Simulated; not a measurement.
# Ni4Sb4S4, PBE: a self-consistent calculation at fixed positions

Program: an electronic-structure code (development build), plane waves with its own PAW datasets. The cell is strained, with displaced atoms. It was generated, and needn't be a real material.

## Input

Lengths are in Å, energies in eV and positions fractional. Keys for the starting density, mixing and convergence are left out.

```yaml
crystal:
  lattice:
    - [6.086778, -0.21198, -0.065703]
    - [-0.21198, 6.02499, 0.024715]
    - [-0.065703, 0.024715, 5.915087]
  atoms:
    - { symbol: Ni, position: [0.990176, 0.995201, 0.934238] }
    - { symbol: Ni, position: [0.538527, 0.015484, 0.49444] }
    - { symbol: Ni, position: [0.49692, 0.532351, 2.0e-05] }
    - { symbol: Ni, position: [0.975688, 0.497383, 0.538669] }
    - { symbol: Sb, position: [0.39936, 0.116831, 0.913444] }
    - { symbol: Sb, position: [0.118298, 0.885997, 0.409607] }
    - { symbol: Sb, position: [0.844544, 0.345815, 0.10038] }
    - { symbol: Sb, position: [0.615421, 0.637711, 0.614962] }
    - { symbol: S, position: [0.390521, 0.413957, 0.395723] }
    - { symbol: S, position: [0.189964, 0.662596, 0.914169] }
    - { symbol: S, position: [0.907842, 0.077443, 0.596201] }
    - { symbol: S, position: [0.573177, 0.875055, 0.092524] }
kpoints:
  mp_grid: { grid: [3, 3, 3], shift: [0.5, 0.5, 0.0] }
magnetization:
  spin_polarized: false
scf:
  occupations: { method: fermi_dirac }
  lower_state_search: "off"
hamiltonian:
  pseudopotentials: { kind: paw }
  xc: pbe
basis:
  ecutwfc: 420
```

## Result

- Free energy: -52903.6379 eV per cell, -4408.6365 eV per atom (its zero depends on the PAW datasets)
- Energy extrapolated to zero smearing: -52903.5334 eV per cell
- Valence electrons: 156
- k-points at the start of the run: 14
- Spin: not polarised

Electrons near each atom are the smooth valence density's integral over a sphere (radii in Å: Ni 1.38, Sb 1.40, S 1.32). The spheres may overlap, only waves up to 11 Å⁻¹ are summed, and the values aren't ionic charges.

| Atom | Electrons |
|---|---|
| Ni 1 | 17.84 |
| Ni 2 | 17.69 |
| Ni 3 | 18.24 |
| Ni 4 | 17.51 |
| Sb 5 | 13.42 |
| Sb 6 | 13.37 |
| Sb 7 | 13.02 |
| Sb 8 | 13.39 |
| S 9 | 5.42 |
| S 10 | 5.39 |
| S 11 | 5.81 |
| S 12 | 5.71 |

Long-wave Fourier components of the smooth valence density, as its integral over the cell times exp(-iG·r), in electrons:

| h k l | d, Å | Re | Im |
|---|---|---|---|
| 1 0 0 | 6.074 | -5.28 | 7.26 |
| 0 1 0 | 6.014 | 4.83 | 3.83 |
| 0 0 1 | 5.914 | 0.33 | 10.4 |
| 1 -1 0 | 4.431 | -0.54 | -8.13 |
| 1 0 -1 | 4.284 | -5.63 | -2.83 |
| 0 1 1 | 4.232 | -4.43 | -10.5 |
| 0 1 -1 | 4.202 | 3.10 | -14.8 |
| 1 0 1 | 4.193 | -7.20 | -5.72 |
| 1 1 0 | 4.132 | 8.37 | -13.4 |
| 1 -1 -1 | 3.582 | 31.2 | -8.83 |
| 1 -1 1 | 3.511 | 29.6 | 14.2 |
| 1 1 -1 | 3.403 | 36.4 | 1.87 |
| 1 1 1 | 3.372 | 37.3 | -9.99 |
| 2 0 0 | 3.037 | 54.9 | 0.11 |

This state isn't known to be the ground state.
